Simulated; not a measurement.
# Cu2Sc2O4, LDA: a self-consistent calculation at fixed positions

Program: an electronic-structure code (development build), plane waves with its own PAW datasets. The cell matches entry 4000163 of the Crystallography Open Database, at 1.032 times its volume per atom.

## Input

Lengths are in Å, energies in eV and positions fractional. Keys for the starting density, mixing and convergence are left out.

```yaml
crystal:
  lattice:
    - [3.25327664, 0.0, 0.0]
    - [-1.62663832, 2.81742105, 0.0]
    - [0.0, 0.0, 11.52579041]
  atoms:
    - { symbol: Cu, position: [0.3333, 0.6667, 0.25] }
    - { symbol: Cu, position: [0.6666, 0.3333, 0.75] }
    - { symbol: Sc, position: [0.0, 0.0, 0.0] }
    - { symbol: Sc, position: [0.0, 0.0, 0.5] }
    - { symbol: O, position: [0.3333, 0.6667, 0.08955] }
    - { symbol: O, position: [0.6666, 0.3333, 0.58955] }
    - { symbol: O, position: [0.3333, 0.6667, 0.41045] }
    - { symbol: O, position: [0.6667, 0.3334, 0.91045] }
kpoints:
  mp_grid: { grid: [6, 6, 2], shift: [0.0, 0.0, 0.5] }
magnetization:
  spin_polarized: false
scf:
  occupations: { method: fermi_dirac }
  lower_state_search: "off"
hamiltonian:
  pseudopotentials: { kind: paw }
  xc: lda
basis:
  ecutwfc: 420
```

## Result

- Free energy: -19519.6055 eV per cell, -2439.9507 eV per atom (its zero depends on the PAW datasets)
- Energy extrapolated to zero smearing: -19519.6055 eV per cell
- Valence electrons: 84
- k-points at the start of the run: 36
- Spin: not polarised

Electrons near each atom are the smooth valence density's integral over a sphere (radii in Å: Cu 1.40, Sc 1.40, O 0.95). The spheres may overlap, only waves up to 11 Å⁻¹ are summed, and the values aren't ionic charges.

| Atom | Electrons |
|---|---|
| Cu 1 | 18.93 |
| Cu 2 | 18.93 |
| Sc 3 | 9.90 |
| Sc 4 | 9.90 |
| O 5 | 5.71 |
| O 6 | 5.71 |
| O 7 | 5.71 |
| O 8 | 5.71 |

Long-wave Fourier components of the smooth valence density, as its integral over the cell times exp(-iG·r), in electrons:

| h k l | d, Å | Re | Im |
|---|---|---|---|
| 0 0 2 | 5.763 | -7.13 | 0.00 |
| 0 0 4 | 2.881 | 29.9 | 0.00 |
| 0 1 0 | 2.817 | -10.8 | 0.00 |
| 1 0 0 | 2.817 | -10.8 | -0.01 |
| 1 -1 0 | 2.817 | -10.8 | -0.01 |
| 0 1 1 | 2.737 | 31.8 | 0.00 |
| 0 1 -1 | 2.737 | -31.8 | 0.00 |
| 1 0 1 | 2.737 | -31.8 | -0.01 |
| 1 0 -1 | 2.737 | 31.8 | 0.01 |
| 1 -1 1 | 2.737 | 31.8 | 0.01 |
| 1 -1 -1 | 2.737 | -31.8 | -0.01 |
| 0 1 2 | 2.531 | 20.7 | 0.00 |
| 0 1 -2 | 2.531 | 20.7 | 0.00 |
| 1 0 2 | 2.531 | 20.7 | 0.01 |

This state isn't known to be the ground state.
